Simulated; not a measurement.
# Bi2Se2Te, PBE: a self-consistent calculation at fixed positions

Program: an electronic-structure code (development build), plane waves with its own PAW datasets. The cell is strained, with displaced atoms. It was generated, and needn't be a real material.

## Input

Lengths are in Å, energies in eV and positions fractional. Keys for the starting density, mixing and convergence are left out.

```yaml
crystal:
  lattice:
    - [4.221112, -0.036173, -0.027604]
    - [-2.141883, 3.551888, 0.051487]
    - [-2.185091, 1.297055, 10.165505]
  atoms:
    - { symbol: Bi, position: [0.480404, 0.667258, 0.183926] }
    - { symbol: Bi, position: [0.612804, 0.464265, 0.809006] }
    - { symbol: Se, position: [0.195886, 0.812799, 0.607059] }
    - { symbol: Se, position: [0.824655, 0.240876, 0.36621] }
    - { symbol: Te, position: [0.002234, 0.971106, 0.015462] }
kpoints:
  mp_grid: { grid: [5, 5, 2], shift: [0.0, 0.0, 0.0] }
magnetization:
  spin_polarized: false
scf:
  occupations: { method: fermi_dirac, width: 0.0523 }
  lower_state_search: "off"
hamiltonian:
  pseudopotentials: { kind: paw }
  xc: pbe
basis:
  ecutwfc: 420
```

## Result

- Free energy: -42711.0685 eV per cell, -8542.2137 eV per atom (its zero depends on the PAW datasets)
- Energy extrapolated to zero smearing: -42711.0683 eV per cell
- Valence electrons: 78
- k-points at the start of the run: 26
- Spin: not polarised

Electrons near each atom are the smooth valence density's integral over a sphere (radii in Å: Bi 1.40, Se 1.40, Te 1.40). The spheres may overlap, only waves up to 11 Å⁻¹ are summed, and the values aren't ionic charges.

| Atom | Electrons |
|---|---|
| Bi 1 | 12.78 |
| Bi 2 | 12.64 |
| Se 3 | 14.68 |
| Se 4 | 14.77 |
| Te 5 | 14.28 |

Long-wave Fourier components of the smooth valence density, as its integral over the cell times exp(-iG·r), in electrons:

| h k l | d, Å | Re | Im |
|---|---|---|---|
| 0 0 1 | 10.137 | 3.37 | -3.11 |
| 0 0 2 | 5.068 | -2.06 | -2.98 |
| 1 -1 -1 | 3.634 | 3.79 | -2.11 |
| 1 0 0 | 3.571 | 3.98 | 4.10 |
| 1 -1 0 | 3.533 | 0.21 | -2.96 |
| 0 1 0 | 3.501 | 2.26 | 6.82 |
| 1 0 -1 | 3.500 | -10.5 | 3.96 |
| 0 1 1 | 3.457 | -5.06 | 0.95 |
| 0 0 3 | 3.379 | 8.38 | -0.28 |
| 1 -1 -2 | 3.319 | 6.09 | -2.06 |
| 1 0 1 | 3.250 | 6.05 | 2.33 |
| 0 1 -1 | 3.179 | 7.58 | 5.91 |
| 1 -1 1 | 3.101 | 46.8 | 3.59 |
| 1 0 -2 | 3.096 | 43.9 | -8.00 |

This state isn't known to be the ground state.
